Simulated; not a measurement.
# Si2SeAg2, r2SCAN: a self-consistent calculation at fixed positions

Program: an electronic-structure code (development build), plane waves with its own PAW datasets. The cell is a known structure type with other elements put in, at an estimated volume. It was generated, and needn't be a real material.

## Input

Lengths are in Å, energies in eV and positions fractional. Keys for the starting density, mixing and convergence are left out.

```yaml
crystal:
  lattice:
    - [0.0, 4.172506, 0.0]
    - [4.172506, 0.0, 0.0]
    - [2.086253, 2.086253, -5.349495]
  atoms:
    - { symbol: Si, position: [0.378, 0.378, 0.244] }
    - { symbol: Si, position: [0.622, 0.622, 0.756] }
    - { symbol: Se, position: [0.0, 0.0, 0.0] }
    - { symbol: Ag, position: [0.75, 0.25, 0.5] }
    - { symbol: Ag, position: [0.25, 0.75, 0.5] }
kpoints:
  mp_grid: { grid: [5, 5, 4], shift: [0.0, 0.0, 0.0] }
magnetization:
  spin_polarized: false
scf:
  occupations: { method: fermi_dirac, width: 0.0238 }
  lower_state_search: "off"
hamiltonian:
  pseudopotentials: { kind: paw }
  xc: r2scan
basis:
  ecutwfc: 500
```

## Result

- Free energy: -21961.2882 eV per cell, -4392.2576 eV per atom (its zero depends on the PAW datasets)
- Energy extrapolated to zero smearing: -21961.2851 eV per cell
- Valence electrons: 62
- k-points at the start of the run: 33
- Spin: not polarised

Electrons near each atom are the smooth valence density's integral over a sphere (radii in Å: Si 1.40, Se 1.40, Ag 1.40). The spheres may overlap, only waves up to 11 Å⁻¹ are summed, and the values aren't ionic charges.

| Atom | Electrons |
|---|---|
| Si 1 | 3.27 |
| Si 2 | 3.27 |
| Se 3 | 14.76 |
| Ag 4 | 18.29 |
| Ag 5 | 18.29 |

Long-wave Fourier components of the smooth valence density, as its integral over the cell times exp(-iG·r), in electrons:

| h k l | d, Å | Re | Im |
|---|---|---|---|
| 0 0 1 | 5.349 | -18.7 | 0.00 |
| 0 1 0 | 3.887 | 9.92 | 0.00 |
| 0 1 1 | 3.887 | 9.92 | 0.00 |
| 1 0 0 | 3.887 | 9.92 | 0.00 |
| 1 0 1 | 3.887 | 9.92 | 0.00 |
| 1 1 1 | 2.950 | -12.2 | 0.00 |
| 1 -1 0 | 2.950 | -12.2 | 0.00 |
| 0 1 2 | 2.711 | 11.1 | 0.00 |
| 0 1 -1 | 2.711 | 11.1 | 0.00 |
| 1 0 2 | 2.711 | 11.1 | 0.00 |
| 1 0 -1 | 2.711 | 11.1 | 0.00 |
| 0 0 2 | 2.675 | 31.8 | 0.00 |
| 1 1 0 | 2.583 | 32.1 | 0.00 |
| 1 1 2 | 2.583 | 32.0 | 0.00 |

This state isn't known to be the ground state.
